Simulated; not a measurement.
# Ge6Pb6Mn, r2SCAN: a self-consistent calculation at fixed positions

Program: an electronic-structure code (development build), plane waves with its own PAW datasets. The cell is a known structure type with other elements put in, then strained and with its atoms displaced. It was generated, and needn't be a real material.

## Input

Lengths are in Å, energies in eV and positions fractional. Keys for the starting density, mixing and convergence are left out.

```yaml
crystal:
  lattice:
    - [2.941828, 4.772457, -0.266584]
    - [-2.857845, 4.72397, -0.287283]
    - [0.032309, -0.499132, 9.266243]
  atoms:
    - { symbol: Ge, position: [0.975661, 0.98752, 0.137354] }
    - { symbol: Ge, position: [0.007718, 0.898899, 0.849647] }
    - { symbol: Ge, position: [0.393397, 0.298918, 0.99566] }
    - { symbol: Ge, position: [0.711455, 0.685879, 0.985951] }
    - { symbol: Pb, position: [0.418517, 0.595587, 0.274978] }
    - { symbol: Pb, position: [0.508885, 0.991193, 0.24214] }
    - { symbol: Pb, position: [0.055288, 0.523331, 0.234361] }
    - { symbol: Pb, position: [0.994846, 0.442415, 0.779652] }
    - { symbol: Pb, position: [0.523131, 0.984809, 0.737323] }
    - { symbol: Pb, position: [0.495803, 0.535082, 0.763136] }
    - { symbol: Mn, position: [0.068182, 0.974384, 0.524923] }
    - { symbol: Ge, position: [0.344448, 0.349194, 0.471285] }
    - { symbol: Ge, position: [0.646615, 0.700522, 0.487498] }
kpoints:
  mp_grid: { grid: [4, 4, 2], shift: [0.0, 0.0, 0.0] }
magnetization:
  spin_polarized: false
scf:
  occupations: { method: cold, width: 0.1534 }
  lower_state_search: "off"
hamiltonian:
  pseudopotentials: { kind: paw }
  xc: r2scan
basis:
  ecutwfc: 500
```

## Result

- Free energy: -101220.6045 eV per cell, -7786.2003 eV per atom (its zero depends on the PAW datasets)
- Energy extrapolated to zero smearing: -101220.6054 eV per cell
- Valence electrons: 183
- k-points at the start of the run: 20
- Spin: not polarised

Electrons near each atom are the smooth valence density's integral over a sphere (radii in Å: Ge 1.40, Pb 1.40, Mn 1.40). The spheres may overlap, only waves up to 11 Å⁻¹ are summed, and the values aren't ionic charges.

| Atom | Electrons |
|---|---|
| Ge 1 | 12.97 |
| Ge 2 | 13.09 |
| Ge 3 | 12.98 |
| Ge 4 | 13.23 |
| Pb 5 | 12.90 |
| Pb 6 | 12.46 |
| Pb 7 | 12.74 |
| Pb 8 | 12.52 |
| Pb 9 | 12.48 |
| Pb 10 | 12.55 |
| Mn 11 | 13.95 |
| Ge 12 | 13.09 |
| Ge 13 | 13.10 |

Long-wave Fourier components of the smooth valence density, as its integral over the cell times exp(-iG·r), in electrons:

| h k l | d, Å | Re | Im |
|---|---|---|---|
| 0 0 1 | 9.221 | 4.82 | 0.95 |
| 1 0 0 | 4.982 | -11.4 | -7.08 |
| 0 1 0 | 4.904 | -3.34 | 19.1 |
| 1 1 0 | 4.726 | -10.1 | 9.66 |
| 0 0 2 | 4.611 | -8.40 | 8.28 |
| 1 0 -1 | 4.481 | 16.7 | 7.77 |
| 0 1 -1 | 4.452 | -1.06 | -1.56 |
| 1 1 -1 | 4.411 | -12.7 | 9.95 |
| 1 0 1 | 4.292 | -0.30 | 13.4 |
| 0 1 1 | 4.217 | 1.69 | -0.10 |
| 1 1 1 | 4.027 | 3.08 | 11.7 |
| 1 1 -2 | 3.502 | 3.25 | 4.46 |
| 1 0 -2 | 3.475 | -2.75 | 11.5 |
| 0 1 -2 | 3.474 | 8.61 | 11.3 |

This state isn't known to be the ground state.
